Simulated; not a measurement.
# As2In2O9Cs2, PBE: a self-consistent calculation at fixed positions

Program: an electronic-structure code (development build), plane waves with its own PAW datasets. The cell is a known structure type with other elements put in, then strained and with its atoms displaced. It was generated, and needn't be a real material.

## Input

Lengths are in Å, energies in eV and positions fractional. Keys for the starting density, mixing and convergence are left out.

```yaml
crystal:
  lattice:
    - [7.525448, 0.116013, -0.083021]
    - [-0.641817, 7.971847, 0.015912]
    - [-1.716931, -1.623296, 4.824391]
  atoms:
    - { symbol: As, position: [0.864947, 0.285517, 0.132098] }
    - { symbol: As, position: [0.151346, 0.721371, 0.876881] }
    - { symbol: In, position: [0.73499, 0.473095, 0.680542] }
    - { symbol: In, position: [0.268955, 0.52987, 0.331316] }
    - { symbol: O, position: [0.78927, 0.283014, 0.427585] }
    - { symbol: O, position: [0.200059, 0.72513, 0.566676] }
    - { symbol: O, position: [0.766291, 0.089629, 0.866257] }
    - { symbol: O, position: [0.238049, 0.899154, 0.133887] }
    - { symbol: O, position: [0.757964, 0.424285, 0.031117] }
    - { symbol: O, position: [0.238099, 0.556721, 0.952906] }
    - { symbol: O, position: [0.903127, 0.675676, 0.774088] }
    - { symbol: O, position: [0.080916, 0.318503, 0.193629] }
    - { symbol: O, position: [0.507684, 0.504699, 0.523398] }
    - { symbol: Cs, position: [0.689506, 0.843434, 0.265285] }
    - { symbol: Cs, position: [0.293518, 0.152855, 0.70651] }
kpoints:
  mp_grid: { grid: [3, 3, 4], shift: [0.0, 0.0, 0.5] }
magnetization:
  spin_polarized: false
scf:
  occupations: { method: fermi_dirac }
  lower_state_search: "off"
hamiltonian:
  pseudopotentials: { kind: paw }
  xc: pbe
basis:
  ecutwfc: 420
```

## Result

- Free energy: -37350.4399 eV per cell, -2490.0293 eV per atom (its zero depends on the PAW datasets)
- Energy extrapolated to zero smearing: -37350.4399 eV per cell
- Valence electrons: 128
- k-points at the start of the run: 18
- Spin: not polarised

Electrons near each atom are the smooth valence density's integral over a sphere (radii in Å: As 1.40, In 1.40, O 0.95, Cs 1.40). The spheres may overlap, only waves up to 11 Å⁻¹ are summed, and the values aren't ionic charges.

| Atom | Electrons |
|---|---|
| As 1 | 17.71 |
| As 2 | 17.01 |
| In 3 | 13.07 |
| In 4 | 12.46 |
| O 5 | 5.74 |
| O 6 | 5.74 |
| O 7 | 5.68 |
| O 8 | 5.81 |
| O 9 | 6.07 |
| O 10 | 5.92 |
| O 11 | 5.87 |
| O 12 | 6.06 |
| O 13 | 6.00 |
| Cs 14 | 6.68 |
| Cs 15 | 6.68 |

Long-wave Fourier components of the smooth valence density, as its integral over the cell times exp(-iG·r), in electrons:

| h k l | d, Å | Re | Im |
|---|---|---|---|
| 0 1 0 | 7.577 | -33.8 | 0.25 |
| 1 0 0 | 6.988 | 18.7 | -0.02 |
| 1 -1 0 | 5.645 | -31.8 | 0.79 |
| 1 0 -1 | 4.884 | 18.9 | 0.88 |
| 0 0 1 | 4.807 | 11.1 | 1.21 |
| 0 1 -1 | 4.798 | 22.4 | 0.68 |
| 1 1 0 | 4.745 | 27.5 | -2.47 |
| 1 1 -1 | 4.535 | 11.9 | -1.33 |
| 0 2 0 | 3.788 | -7.09 | 1.50 |
| 1 -1 -1 | 3.777 | -48.5 | 0.31 |
| 1 -2 0 | 3.601 | -8.34 | 0.13 |
| 0 1 1 | 3.582 | -9.20 | -1.76 |
| 0 2 -1 | 3.570 | -35.5 | 0.36 |
| 1 -1 1 | 3.552 | 12.4 | 3.78 |

This state isn't known to be the ground state.
